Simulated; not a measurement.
# Li2Ti4O8, r2SCAN: a self-consistent calculation at fixed positions

Program: an electronic-structure code (development build), plane waves with its own PAW datasets. The cell is a known structure type with other elements put in, at an estimated volume. It was generated, and needn't be a real material.

## Input

Lengths are in Å, energies in eV and positions fractional. Keys for the starting density, mixing and convergence are left out.

```yaml
crystal:
  lattice:
    - [0.0, 4.1242214, 4.1242214]
    - [4.1242214, 0.0, 4.1242214]
    - [4.1242214, 4.1242214, 0.0]
  atoms:
    - { symbol: Li, position: [0.125, 0.125, 0.125] }
    - { symbol: Li, position: [0.875, 0.875, 0.875] }
    - { symbol: Ti, position: [0.5, 0.5, 0.5] }
    - { symbol: Ti, position: [0.0, 0.5, 0.5] }
    - { symbol: Ti, position: [0.5, 0.5, 0.0] }
    - { symbol: Ti, position: [0.5, 0.0, 0.5] }
    - { symbol: O, position: [0.26122, 0.26122, 0.26122] }
    - { symbol: O, position: [0.28366, 0.73878, 0.73878] }
    - { symbol: O, position: [0.26122, 0.26122, 0.71634] }
    - { symbol: O, position: [0.73878, 0.28366, 0.73878] }
    - { symbol: O, position: [0.71634, 0.26122, 0.26122] }
    - { symbol: O, position: [0.73878, 0.73878, 0.73878] }
    - { symbol: O, position: [0.26122, 0.71634, 0.26122] }
    - { symbol: O, position: [0.73878, 0.73878, 0.28366] }
kpoints:
  mp_grid: { grid: [4, 4, 4], shift: [0.0, 0.0, 0.0] }
magnetization:
  spin_polarized: false
scf:
  occupations: { method: gaussian, width: 0.2328 }
  lower_state_search: "off"
hamiltonian:
  pseudopotentials: { kind: paw }
  xc: r2scan
basis:
  ecutwfc: 500
```

## Result

- Free energy: -14998.9879 eV per cell, -1071.3563 eV per atom (its zero depends on the PAW datasets)
- Energy extrapolated to zero smearing: -14998.9162 eV per cell
- Valence electrons: 102
- k-points at the start of the run: 8
- Spin: not polarised

Electrons near each atom are the smooth valence density's integral over a sphere (radii in Å: Li 1.40, Ti 1.40, O 0.95). The spheres may overlap, only waves up to 11 Å⁻¹ are summed, and the values aren't ionic charges.

| Atom | Electrons |
|---|---|
| Li 1 | 3.65 |
| Li 2 | 3.65 |
| Ti 3 | 12.02 |
| Ti 4 | 12.02 |
| Ti 5 | 12.02 |
| Ti 6 | 12.02 |
| O 7 | 5.83 |
| O 8 | 5.83 |
| O 9 | 5.83 |
| O 10 | 5.83 |
| O 11 | 5.83 |
| O 12 | 5.83 |
| O 13 | 5.83 |
| O 14 | 5.83 |

Long-wave Fourier components of the smooth valence density, as its integral over the cell times exp(-iG·r), in electrons:

| h k l | d, Å | Re | Im |
|---|---|---|---|
| 0 0 1 | 4.762 | -20.0 | 0.00 |
| 0 1 0 | 4.762 | -20.0 | 0.00 |
| 1 0 0 | 4.762 | -20.0 | 0.00 |
| 1 1 1 | 4.762 | 20.0 | 0.00 |
| 0 1 -1 | 2.916 | 4.39 | 0.00 |
| 1 0 -1 | 2.916 | 4.39 | 0.00 |
| 1 1 2 | 2.916 | -4.39 | 0.00 |
| 1 -1 0 | 2.916 | 4.39 | 0.00 |
| 1 2 1 | 2.916 | -4.39 | 0.00 |
| 2 1 1 | 2.916 | -4.39 | 0.00 |
| 0 1 2 | 2.487 | -13.5 | 0.00 |
| 0 2 1 | 2.487 | -13.5 | 0.00 |
| 1 0 2 | 2.487 | -13.5 | 0.00 |
| 1 1 -1 | 2.487 | 13.5 | 0.00 |

This state isn't known to be the ground state.
